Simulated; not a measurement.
# Se8La6, a composed functional: a self-consistent calculation at fixed positions

Program: an electronic-structure code (development build), plane waves with its own PAW datasets. The cell matches entry 1537932 of the Crystallography Open Database, at 1.005 times its volume per atom.

## Input

Lengths are in Å, energies in eV and positions fractional. Keys for the starting density, mixing and convergence are left out.

```yaml
crystal:
  lattice:
    - [-4.537589, 4.537589, 4.537589]
    - [4.537589, -4.537589, 4.537589]
    - [4.537589, 4.537589, -4.537589]
  atoms:
    - { symbol: Se, position: [0.15, 0.15, 0.15] }
    - { symbol: Se, position: [0.85, 0.5, 0.0] }
    - { symbol: Se, position: [0.5, 0.0, 0.35] }
    - { symbol: Se, position: [0.0, 0.85, 0.5] }
    - { symbol: Se, position: [0.35, 0.5, 0.0] }
    - { symbol: Se, position: [0.65, 0.65, 0.65] }
    - { symbol: Se, position: [0.0, 0.35, 0.5] }
    - { symbol: Se, position: [0.5, 0.0, 0.85] }
    - { symbol: La, position: [0.25, 0.625, 0.375] }
    - { symbol: La, position: [0.375, 0.25, 0.625] }
    - { symbol: La, position: [0.75, 0.875, 0.125] }
    - { symbol: La, position: [0.125, 0.75, 0.875] }
    - { symbol: La, position: [0.625, 0.375, 0.25] }
    - { symbol: La, position: [0.875, 0.125, 0.75] }
kpoints:
  mp_grid: { grid: [3, 3, 3], shift: [0.0, 0.0, 0.0] }
magnetization:
  spin_polarized: false
scf:
  occupations: { method: methfessel_paxton, width: 0.0178 }
  lower_state_search: "off"
hamiltonian:
  pseudopotentials: { kind: paw }
  xc: { exchange: rpw86, correlation: pbe }
total_charge: 1
basis:
  ecutwfc: 420
```

## Result

- Free energy: -81902.4681 eV per cell, -5850.1763 eV per atom (its zero depends on the PAW datasets)
- Energy extrapolated to zero smearing: -81902.4676 eV per cell
- Valence electrons: 193
- k-points at the start of the run: 4
- Spin: not polarised

Electrons near each atom are the smooth valence density's integral over a sphere (radii in Å: Se 1.40, La 1.40). The spheres may overlap, only waves up to 11 Å⁻¹ are summed, and the values aren't ionic charges.

| Atom | Electrons |
|---|---|
| Se 1 | 15.11 |
| Se 2 | 15.11 |
| Se 3 | 15.11 |
| Se 4 | 15.11 |
| Se 5 | 15.11 |
| Se 6 | 15.11 |
| Se 7 | 15.11 |
| Se 8 | 15.11 |
| La 9 | 8.14 |
| La 10 | 8.14 |
| La 11 | 8.14 |
| La 12 | 8.14 |
| La 13 | 8.14 |
| La 14 | 8.14 |

Long-wave Fourier components of the smooth valence density, as its integral over the cell times exp(-iG·r), in electrons:

| h k l | d, Å | Re | Im |
|---|---|---|---|
| 0 1 1 | 3.705 | -21.5 | -8.27 |
| 0 1 -2 | 3.705 | -21.5 | -8.27 |
| 0 2 -1 | 3.705 | 21.5 | -8.27 |
| 1 0 1 | 3.705 | -21.5 | -8.27 |
| 1 0 -2 | 3.705 | 21.5 | 8.27 |
| 1 1 0 | 3.705 | -21.5 | -8.27 |
| 1 1 -2 | 3.705 | 21.5 | 8.27 |
| 1 -2 0 | 3.705 | -21.5 | -8.27 |
| 1 -2 1 | 3.705 | 21.5 | 8.27 |
| 2 0 -1 | 3.705 | -21.5 | 8.27 |
| 2 -1 0 | 3.705 | 21.5 | -8.27 |
| 2 -1 -1 | 3.705 | 21.5 | -8.27 |
| 0 0 2 | 3.209 | 22.8 | 0.00 |
| 0 2 0 | 3.209 | 22.8 | 0.00 |

This state isn't known to be the ground state.
